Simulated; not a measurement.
# Co5Te4DyB2, RPBE: a self-consistent calculation at fixed positions

Program: an electronic-structure code (development build), plane waves with its own PAW datasets. The cell is a stack of two films. It was generated, and needn't be a real material.

## Input

Lengths are in Å, energies in eV and positions fractional. Keys for the starting density, mixing and convergence are left out.

```yaml
crystal:
  lattice:
    - [3.421252, 0.070086, 0.012674]
    - [-0.105012, -5.046345, -0.030427]
    - [0.043747, 0.070092, 12.017619]
  atoms:
    - { symbol: Co, position: [0.931259, 0.096696, 0.154553] }
    - { symbol: Co, position: [0.409069, 0.589276, 0.457831] }
    - { symbol: Te, position: [0.913504, 0.886498, 0.377655] }
    - { symbol: Te, position: [0.416185, 0.813314, 0.062042] }
    - { symbol: Te, position: [0.916486, 0.327326, 0.544002] }
    - { symbol: Te, position: [0.416808, 0.38653, 0.242334] }
    - { symbol: Dy, position: [0.309311, 0.123464, 0.695965] }
    - { symbol: B, position: [0.303208, 0.606916, 0.800567] }
    - { symbol: B, position: [0.322734, 0.11345, 0.900882] }
    - { symbol: Co, position: [0.807708, 0.859951, 0.852792] }
    - { symbol: Co, position: [0.847593, 0.363651, 0.849634] }
    - { symbol: Co, position: [0.802332, 0.621544, 0.692768] }
kpoints:
  mp_grid: { grid: [5, 4, 2], shift: [0.5, 0.0, 0.0] }
magnetization:
  spin_polarized: false
scf:
  occupations: { method: fermi_dirac }
  lower_state_search: "off"
hamiltonian:
  pseudopotentials: { kind: paw }
  xc: rpbe
basis:
  ecutwfc: 420
```

## Result

- Free energy: -64533.7939 eV per cell, -5377.8162 eV per atom (its zero depends on the PAW datasets)
- Energy extrapolated to zero smearing: -64533.2853 eV per cell
- Valence electrons: 175
- k-points at the start of the run: 22
- Spin: not polarised

Electrons near each atom are the smooth valence density's integral over a sphere (radii in Å: Co 1.39, Te 1.40, Dy 1.40, B 1.15). The spheres may overlap, only waves up to 11 Å⁻¹ are summed, and the values aren't ionic charges.

| Atom | Electrons |
|---|---|
| Co 1 | 16.84 |
| Co 2 | 17.00 |
| Te 3 | 14.15 |
| Te 4 | 14.16 |
| Te 5 | 14.61 |
| Te 6 | 14.18 |
| Dy 7 | 18.27 |
| B 8 | 2.80 |
| B 9 | 2.63 |
| Co 10 | 17.03 |
| Co 11 | 16.99 |
| Co 12 | 17.10 |

Long-wave Fourier components of the smooth valence density, as its integral over the cell times exp(-iG·r), in electrons:

| h k l | d, Å | Re | Im |
|---|---|---|---|
| 0 0 1 | 12.017 | -6.83 | 19.2 |
| 0 0 2 | 6.008 | -19.8 | 1.29 |
| 0 1 0 | 5.043 | -0.91 | -1.13 |
| 0 1 -1 | 4.669 | 22.1 | 9.83 |
| 0 1 1 | 4.631 | 23.1 | -5.30 |
| 0 0 3 | 4.006 | -24.7 | -17.3 |
| 0 1 -2 | 3.885 | 11.6 | 23.1 |
| 0 1 2 | 3.841 | -22.9 | 8.33 |
| 1 0 0 | 3.419 | 11.4 | 18.8 |
| 1 0 1 | 3.295 | -17.2 | 18.2 |
| 1 0 -1 | 3.283 | 19.3 | -1.44 |
| 0 1 -3 | 3.155 | -20.7 | 29.1 |
| 0 1 3 | 3.119 | 37.3 | 3.90 |
| 0 0 4 | 3.004 | -16.0 | 14.5 |

This state isn't known to be the ground state.
